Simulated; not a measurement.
# GaIr2Tl, PBE: a self-consistent calculation at fixed positions

Program: an electronic-structure code (development build), plane waves with its own PAW datasets. The cell is a known structure type with other elements put in, then strained and with its atoms displaced. It was generated, and needn't be a real material.

## Input

Lengths are in Å, energies in eV and positions fractional. Keys for the starting density, mixing and convergence are left out.

```yaml
crystal:
  lattice:
    - [-0.003963, 3.355323, 3.349095]
    - [3.347636, -0.001374, 3.346506]
    - [3.347796, 3.352894, -0.001534]
  atoms:
    - { symbol: Ga, position: [0.509762, 0.477723, 0.495446] }
    - { symbol: Ir, position: [0.240232, 0.271053, 0.241907] }
    - { symbol: Ir, position: [0.757107, 0.749661, 0.74965] }
    - { symbol: Tl, position: [0.017631, 0.997638, 0.988556] }
kpoints:
  mp_grid: { grid: [5, 5, 5], shift: [0.5, 0.0, 0.0] }
magnetization:
  spin_polarized: false
scf:
  occupations: { method: fermi_dirac }
  lower_state_search: "off"
hamiltonian:
  pseudopotentials: { kind: paw }
  xc: pbe
basis:
  ecutwfc: 420
```

## Result

- Free energy: -39096.1782 eV per cell, -9774.0446 eV per atom (its zero depends on the PAW datasets)
- Energy extrapolated to zero smearing: -39096.1393 eV per cell
- Valence electrons: 60
- k-points at the start of the run: 63
- Spin: not polarised

Electrons near each atom are the smooth valence density's integral over a sphere (radii in Å: Ga 1.40, Ir 1.40, Tl 1.40). The spheres may overlap, only waves up to 11 Å⁻¹ are summed, and the values aren't ionic charges.

| Atom | Electrons |
|---|---|
| Ga 1 | 11.83 |
| Ir 2 | 15.69 |
| Ir 3 | 15.69 |
| Tl 4 | 11.40 |

Long-wave Fourier components of the smooth valence density, as its integral over the cell times exp(-iG·r), in electrons:

| h k l | d, Å | Re | Im |
|---|---|---|---|
| 1 0 0 | 3.873 | -0.27 | -0.32 |
| 0 0 1 | 3.869 | -0.96 | 0.34 |
| 0 1 0 | 3.869 | -3.08 | -1.19 |
| 1 1 1 | 3.867 | -1.73 | -1.29 |
| 1 0 1 | 3.355 | -4.66 | -1.39 |
| 0 1 1 | 3.350 | -4.84 | 3.15 |
| 1 1 0 | 3.349 | -4.74 | 1.27 |
| 1 -1 0 | 2.372 | 27.5 | -1.10 |
| 2 1 1 | 2.370 | 27.8 | -0.65 |
| 1 0 -1 | 2.370 | 27.7 | -1.89 |
| 0 1 -1 | 2.370 | 27.7 | -0.79 |
| 1 1 2 | 2.369 | 27.8 | 1.24 |
| 1 2 1 | 2.367 | 27.5 | 0.44 |
| 2 0 1 | 2.023 | -4.61 | 0.01 |

This state isn't known to be the ground state.
